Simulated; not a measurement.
# Au2Tl2Cl6, r2SCAN: a self-consistent calculation at fixed positions

Program: an electronic-structure code (development build), plane waves with its own PAW datasets. The cell is a known structure type with other elements put in, at an estimated volume. It was generated, and needn't be a real material.

## Input

Lengths are in Å, energies in eV and positions fractional. Keys for the starting density, mixing and convergence are left out.

```yaml
crystal:
  lattice:
    - [0.0, 6.646978, 0.0]
    - [6.646978, 0.0, 0.0]
    - [3.323489, 3.323489, -4.833743]
  atoms:
    - { symbol: Au, position: [0.5, 0.5, 0.0] }
    - { symbol: Au, position: [0.0, 0.0, 0.0] }
    - { symbol: Tl, position: [0.75, 0.25, 0.5] }
    - { symbol: Tl, position: [0.25, 0.75, 0.5] }
    - { symbol: Cl, position: [0.2351, 0.2351, 0.0] }
    - { symbol: Cl, position: [0.2351, 0.7649, 0.0] }
    - { symbol: Cl, position: [0.7649, 0.7649, 0.0] }
    - { symbol: Cl, position: [0.7649, 0.2351, 0.0] }
    - { symbol: Cl, position: [0.7282, 0.7282, 0.5436] }
    - { symbol: Cl, position: [0.2718, 0.2718, 0.4564] }
kpoints:
  mp_grid: { grid: [4, 4, 4], shift: [0.0, 0.0, 0.0] }
magnetization:
  spin_polarized: false
scf:
  occupations: { method: cold, width: 0.0272 }
  lower_state_search: "off"
hamiltonian:
  pseudopotentials: { kind: paw }
  xc: r2scan
basis:
  ecutwfc: 500
```

## Result

- Free energy: -55750.1266 eV per cell, -5575.0127 eV per atom (its zero depends on the PAW datasets)
- Energy extrapolated to zero smearing: -55750.1260 eV per cell
- Valence electrons: 106
- k-points at the start of the run: 13
- Spin: not polarised

Electrons near each atom are the smooth valence density's integral over a sphere (radii in Å: Au 1.40, Tl 1.40, Cl 1.28). The spheres may overlap, only waves up to 11 Å⁻¹ are summed, and the values aren't ionic charges.

| Atom | Electrons |
|---|---|
| Au 1 | 18.27 |
| Au 2 | 18.48 |
| Tl 3 | 11.12 |
| Tl 4 | 11.12 |
| Cl 5 | 6.44 |
| Cl 6 | 6.44 |
| Cl 7 | 6.44 |
| Cl 8 | 6.44 |
| Cl 9 | 6.42 |
| Cl 10 | 6.42 |

Long-wave Fourier components of the smooth valence density, as its integral over the cell times exp(-iG·r), in electrons:

| h k l | d, Å | Re | Im |
|---|---|---|---|
| 0 1 0 | 5.477 | 0.53 | 0.00 |
| 0 1 1 | 5.477 | 0.53 | 0.00 |
| 1 0 0 | 5.477 | 0.53 | 0.00 |
| 1 0 1 | 5.477 | 0.53 | 0.00 |
| 0 0 1 | 4.834 | 22.4 | 0.00 |
| 1 1 1 | 4.700 | 22.0 | 0.00 |
| 1 -1 0 | 4.700 | 22.0 | 0.00 |
| 1 1 0 | 3.370 | 33.2 | 0.00 |
| 1 1 2 | 3.370 | 33.2 | 0.00 |
| 1 -1 1 | 3.370 | 33.2 | 0.00 |
| 1 -1 -1 | 3.370 | 33.2 | 0.00 |
| 0 2 1 | 3.324 | 32.8 | 0.00 |
| 2 0 1 | 3.324 | 32.8 | 0.00 |
| 0 1 2 | 2.900 | 3.84 | 0.00 |

This state isn't known to be the ground state.
